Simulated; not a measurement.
# Hg2O6Rb4, PBE: a self-consistent calculation at fixed positions

Program: an electronic-structure code (development build), plane waves with its own PAW datasets. The cell is a known structure type with other elements put in, at an estimated volume. It was generated, and needn't be a real material.

## Input

Lengths are in Å, energies in eV and positions fractional. Keys for the starting density, mixing and convergence are left out.

```yaml
crystal:
  lattice:
    - [5.318801, 3.677717, 0.0]
    - [5.318801, -3.677717, 0.0]
    - [0.0, 0.0, -5.899855]
  atoms:
    - { symbol: Hg, position: [0.0924, 0.9076, 0.75] }
    - { symbol: Hg, position: [0.9076, 0.0924, 0.25] }
    - { symbol: O, position: [0.123, 0.123, 0.0] }
    - { symbol: O, position: [0.877, 0.877, 0.5] }
    - { symbol: O, position: [0.877, 0.877, 0.0] }
    - { symbol: O, position: [0.123, 0.123, 0.5] }
    - { symbol: O, position: [0.39, 0.61, 0.81] }
    - { symbol: O, position: [0.61, 0.39, 0.31] }
    - { symbol: Rb, position: [0.4818, 0.1938, 0.75] }
    - { symbol: Rb, position: [0.5182, 0.8062, 0.25] }
    - { symbol: Rb, position: [0.8062, 0.5182, 0.75] }
    - { symbol: Rb, position: [0.1938, 0.4818, 0.25] }
kpoints:
  mp_grid: { grid: [3, 3, 3], shift: [0.0, 0.0, 0.5] }
magnetization:
  spin_polarized: false
scf:
  occupations: { method: fermi_dirac, width: 0.0288 }
  lower_state_search: "off"
hamiltonian:
  pseudopotentials: { kind: paw }
  xc: pbe
basis:
  ecutwfc: 420
```

## Result

- Free energy: -44091.5786 eV per cell, -3674.2982 eV per atom (its zero depends on the PAW datasets)
- Energy extrapolated to zero smearing: -44091.5428 eV per cell
- Valence electrons: 112
- k-points at the start of the run: 8
- Spin: not polarised

Electrons near each atom are the smooth valence density's integral over a sphere (radii in Å: Hg 1.40, O 0.95, Rb 1.40). The spheres may overlap, only waves up to 11 Å⁻¹ are summed, and the values aren't ionic charges.

| Atom | Electrons |
|---|---|
| Hg 1 | 18.90 |
| Hg 2 | 18.90 |
| O 3 | 5.56 |
| O 4 | 5.56 |
| O 5 | 5.56 |
| O 6 | 5.56 |
| O 7 | 5.47 |
| O 8 | 5.47 |
| Rb 9 | 7.50 |
| Rb 10 | 7.50 |
| Rb 11 | 7.50 |
| Rb 12 | 7.50 |

Long-wave Fourier components of the smooth valence density, as its integral over the cell times exp(-iG·r), in electrons:

| h k l | d, Å | Re | Im |
|---|---|---|---|
| 0 1 0 | 6.050 | 27.3 | 0.00 |
| 1 0 0 | 6.050 | 27.3 | 0.00 |
| 1 1 0 | 5.319 | 33.3 | 0.00 |
| 0 1 1 | 4.224 | -13.5 | 2.54 |
| 0 1 -1 | 4.224 | 13.5 | 2.54 |
| 1 0 1 | 4.224 | 13.5 | -2.54 |
| 1 0 -1 | 4.224 | -13.5 | -2.54 |
| 1 -1 0 | 3.678 | 28.4 | 0.00 |
| 1 2 0 | 3.194 | 12.8 | 0.00 |
| 2 1 0 | 3.194 | 12.8 | 0.00 |
| 1 -1 1 | 3.121 | 31.8 | 3.43 |
| 1 -1 -1 | 3.121 | -31.8 | 3.43 |
| 0 2 0 | 3.025 | 13.9 | 0.00 |
| 2 0 0 | 3.025 | 13.9 | 0.00 |

This state isn't known to be the ground state.
